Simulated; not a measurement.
# F7Sc2Li2, PBE: a self-consistent calculation at fixed positions

Program: an electronic-structure code (development build), plane waves with its own PAW datasets. The cell is a crystal's, with a point defect. It was generated, and needn't be a real material.

## Input

Lengths are in Å, energies in eV and positions fractional. Keys for the starting density, mixing and convergence are left out.

```yaml
crystal:
  lattice:
    - [-0.044074, 5.034408, -0.114127]
    - [5.012919, -0.044074, 0.061908]
    - [2.421808, 2.610598, -5.096624]
  atoms:
    - { symbol: F, position: [0.055822, 0.305306, 0.926497] }
    - { symbol: F, position: [0.864335, 0.977425, 0.423472] }
    - { symbol: F, position: [0.474968, 0.712932, 0.912924] }
    - { symbol: F, position: [0.190921, 0.592886, 0.436377] }
    - { symbol: F, position: [0.881689, 0.717748, 0.071568] }
    - { symbol: F, position: [0.532334, 0.223587, 0.057132] }
    - { symbol: F, position: [0.76304, 0.39456, 0.596004] }
    - { symbol: Sc, position: [0.845233, 0.66583, 0.738198] }
    - { symbol: Sc, position: [0.126055, 0.369448, 0.247553] }
    - { symbol: Li, position: [0.36773, 0.128662, 0.734378] }
    - { symbol: Li, position: [0.599456, 0.857783, 0.275578] }
kpoints:
  mp_grid: { grid: [4, 4, 4], shift: [0.0, 0.5, 0.5] }
magnetization:
  spin_polarized: false
scf:
  occupations: { method: fermi_dirac }
  lower_state_search: "off"
hamiltonian:
  pseudopotentials: { kind: paw }
  xc: pbe
basis:
  ecutwfc: 420
```

## Result

- Free energy: -10354.5432 eV per cell, -941.3221 eV per atom (its zero depends on the PAW datasets)
- Energy extrapolated to zero smearing: -10354.4849 eV per cell
- Valence electrons: 77
- k-points at the start of the run: 32
- Spin: not polarised

Electrons near each atom are the smooth valence density's integral over a sphere (radii in Å: F 0.96, Sc 1.40, Li 1.40). The spheres may overlap, only waves up to 11 Å⁻¹ are summed, and the values aren't ionic charges.

| Atom | Electrons |
|---|---|
| F 1 | 6.72 |
| F 2 | 6.80 |
| F 3 | 6.84 |
| F 4 | 6.79 |
| F 5 | 6.72 |
| F 6 | 6.73 |
| F 7 | 6.78 |
| Sc 8 | 10.48 |
| Sc 9 | 9.88 |
| Li 10 | 2.87 |
| Li 11 | 3.47 |

Long-wave Fourier components of the smooth valence density, as its integral over the cell times exp(-iG·r), in electrons:

| h k l | d, Å | Re | Im |
|---|---|---|---|
| 0 0 1 | 5.066 | 5.19 | -0.67 |
| 1 0 1 | 4.588 | -17.2 | -6.05 |
| 0 1 0 | 4.535 | -14.6 | 1.75 |
| 0 1 1 | 4.449 | -5.58 | -5.57 |
| 1 0 0 | 4.426 | 12.1 | 8.11 |
| 1 -1 0 | 3.580 | 0.46 | 4.75 |
| 1 1 1 | 3.521 | 3.20 | -4.25 |
| 1 -1 1 | 2.994 | 15.9 | -1.69 |
| 1 1 2 | 2.911 | 17.7 | 9.85 |
| 1 1 0 | 2.871 | -14.2 | 4.40 |
| 1 0 2 | 2.864 | 8.86 | 4.63 |
| 1 -1 -1 | 2.858 | -6.87 | -1.77 |
| 0 1 -1 | 2.832 | 3.39 | 1.75 |
| 0 1 2 | 2.770 | -4.27 | 2.50 |

This state isn't known to be the ground state.
